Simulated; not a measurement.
# Al2H6, PBE: a self-consistent calculation at fixed positions

Program: an electronic-structure code (development build), plane waves with its own PAW datasets. The cell is strained, with displaced atoms. It was generated, and needn't be a real material.

## Input

Lengths are in Å, energies in eV and positions fractional. Keys for the starting density, mixing and convergence are left out.

```yaml
crystal:
  lattice:
    - [4.135909, -0.01535, -0.016934]
    - [-2.081247, 3.636593, 0.022745]
    - [-2.0874, 1.231932, 3.736765]
  atoms:
    - { symbol: Al, position: [0.010725, 0.027297, 0.981515], spin: 0.125 }
    - { symbol: Al, position: [0.575985, 0.502917, 0.520967], spin: 0.125 }
    - { symbol: H, position: [0.900768, 0.767209, 0.757032], spin: 0.125 }
    - { symbol: H, position: [0.254867, 0.354552, 0.760975], spin: 0.125 }
    - { symbol: H, position: [0.632665, 0.148418, 0.756631], spin: 0.125 }
    - { symbol: H, position: [0.103412, 0.209254, 0.235047], spin: 0.125 }
    - { symbol: H, position: [0.753946, 0.570412, 0.26512], spin: 0.125 }
    - { symbol: H, position: [0.409032, 0.889249, 0.263257], spin: 0.125 }
kpoints:
  mp_grid: { grid: [5, 5, 5], shift: [0.0, 0.5, 0.0] }
magnetization:
  spin_polarized: true
scf:
  occupations: { method: fermi_dirac, width: 0.0746 }
hamiltonian:
  pseudopotentials: { kind: paw }
  xc: pbe
basis:
  ecutwfc: 420
total_charge: 1.0
```

## Result

- Free energy: -1170.6109 eV per cell, -146.3264 eV per atom (its zero depends on the PAW datasets)
- Energy extrapolated to zero smearing: -1170.5861 eV per cell
- Valence electrons: 11
- k-points at the start of the run: 63
- Spin: collinear
- Total spin moment of the cell: about 0.2 μB

Electrons near each atom are the smooth valence density's integral over a sphere (radii in Å: Al 1.40, H 0.66). The spheres may overlap, only waves up to 11 Å⁻¹ are summed, and the values aren't ionic charges. The spin moments are the program's own, from other spheres that don't overlap.

| Atom | Electrons | Spin moment, μB |
|---|---|---|
| Al 1 | 2.93 | 0.00 |
| Al 2 | 2.81 | 0.00 |
| H 3 | 0.77 | 0.01 |
| H 4 | 0.75 | 0.02 |
| H 5 | 0.82 | 0.01 |
| H 6 | 0.72 | 0.02 |
| H 7 | 0.73 | 0.02 |
| H 8 | 0.66 | 0.03 |

Long-wave Fourier components of the smooth valence density, as its integral over the cell times exp(-iG·r), in electrons:

| h k l | d, Å | Re | Im |
|---|---|---|---|
| 0 0 1 | 3.723 | 0.08 | 0.29 |
| 0 1 0 | 3.443 | 0.15 | -0.55 |
| 1 -1 -1 | 3.441 | 0.13 | 0.17 |
| 1 0 0 | 3.408 | 0.19 | 0.46 |
| 0 1 1 | 3.054 | 1.56 | -0.29 |
| 1 0 -1 | 3.019 | 1.37 | -0.46 |
| 1 -1 0 | 3.014 | 1.42 | -0.50 |
| 1 -1 -2 | 2.219 | -0.66 | 0.34 |
| 0 1 -1 | 2.205 | -0.48 | -0.22 |
| 1 0 1 | 2.199 | -0.23 | -0.09 |
| 1 -2 -1 | 2.095 | -2.03 | 0.20 |
| 1 1 0 | 2.082 | -1.18 | -0.13 |
| 2 -1 -1 | 2.068 | -1.40 | 0.07 |
| 0 1 2 | 1.909 | -0.28 | 0.13 |

This state isn't known to be the ground state.
